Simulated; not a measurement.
# VSb2O6, PBE +U: a self-consistent calculation at fixed positions

Program: an electronic-structure code (development build), plane waves with its own PAW datasets. The cell is a known structure type with other elements put in, at an estimated volume. It was generated, and needn't be a real material.

## Input

Lengths are in Å, energies in eV and positions fractional. Keys for the starting density, mixing and convergence are left out.

```yaml
crystal:
  lattice:
    - [5.141436, 0.0, 0.0]
    - [-2.570713, 4.452612, 0.0]
    - [0.0, 0.0, 4.6045]
  atoms:
    - { symbol: V, position: [0.0, 0.0, 0.0] }
    - { symbol: Sb, position: [0.33333, 0.66667, 0.5] }
    - { symbol: Sb, position: [0.66667, 0.33333, 0.5] }
    - { symbol: O, position: [0.3565, 0.0, 0.2677] }
    - { symbol: O, position: [0.0, 0.3565, 0.2677] }
    - { symbol: O, position: [0.6435, 0.6435, 0.2677] }
    - { symbol: O, position: [0.0, 0.6435, 0.7323] }
    - { symbol: O, position: [0.6435, 0.0, 0.7323] }
    - { symbol: O, position: [0.3565, 0.3565, 0.7323] }
kpoints:
  mp_grid: { grid: [4, 4, 4], shift: [0.0, 0.0, 0.0] }
magnetization:
  spin_polarized: true
scf:
  occupations: { method: fermi_dirac }
hamiltonian:
  pseudopotentials: { kind: paw }
  xc: pbe
  hubbard:
    projectors: all-electron-ortho-atomic
    sites: [{ species: V, l: d, u: 1.96, j: 0.51 }]
    double_counting: amf
basis:
  ecutwfc: 420
```

## Result

- Free energy: -19284.1732 eV per cell, -2142.6859 eV per atom (its zero depends on the PAW datasets)
- Energy extrapolated to zero smearing: -19284.1661 eV per cell
- Valence electrons: 79
- k-points at the start of the run: 13
- Spin: collinear
- Total spin moment of the cell: about 3.0 μB

Electrons near each atom are the smooth valence density's integral over a sphere (radii in Å: V 1.40, Sb 1.40, O 0.95). The spheres may overlap, only waves up to 11 Å⁻¹ are summed, and the values aren't ionic charges. The spin moments are the program's own, from other spheres that don't overlap.

| Atom | Electrons | Spin moment, μB |
|---|---|---|
| V 1 | 11.93 | 2.24 |
| Sb 2 | 14.15 | 0.01 |
| Sb 3 | 14.15 | 0.01 |
| O 4 | 5.80 | 0.01 |
| O 5 | 5.80 | 0.01 |
| O 6 | 5.80 | 0.01 |
| O 7 | 5.80 | 0.01 |
| O 8 | 5.80 | 0.01 |
| O 9 | 5.80 | 0.01 |

Eigenvalues of the Hubbard occupation matrices (spin up; spin down):

- V 1 3d: 0.12 0.12 0.97 0.97 0.97; 0.03 0.03 0.04 0.13 0.13

Long-wave Fourier components of the smooth valence density, as its integral over the cell times exp(-iG·r), in electrons:

| h k l | d, Å | Re | Im |
|---|---|---|---|
| 0 0 1 | 4.604 | -15.8 | 0.00 |
| 1 -1 0 | 4.453 | -3.42 | 0.00 |
| 1 0 0 | 4.453 | -3.42 | 0.00 |
| 0 1 0 | 4.453 | -3.42 | 0.00 |
| 1 0 1 | 3.201 | 18.0 | 0.00 |
| 1 0 -1 | 3.201 | 18.0 | 0.00 |
| 1 -1 1 | 3.201 | 18.0 | 0.00 |
| 1 -1 -1 | 3.201 | 18.0 | 0.00 |
| 0 1 1 | 3.201 | 18.0 | 0.00 |
| 0 1 -1 | 3.201 | 18.0 | 0.00 |
| 2 -1 0 | 2.571 | 11.0 | 0.00 |
| 1 1 0 | 2.571 | 11.0 | 0.00 |
| 1 -2 0 | 2.571 | 11.0 | 0.00 |
| 0 0 2 | 2.302 | -0.19 | 0.00 |

This state isn't known to be the ground state.
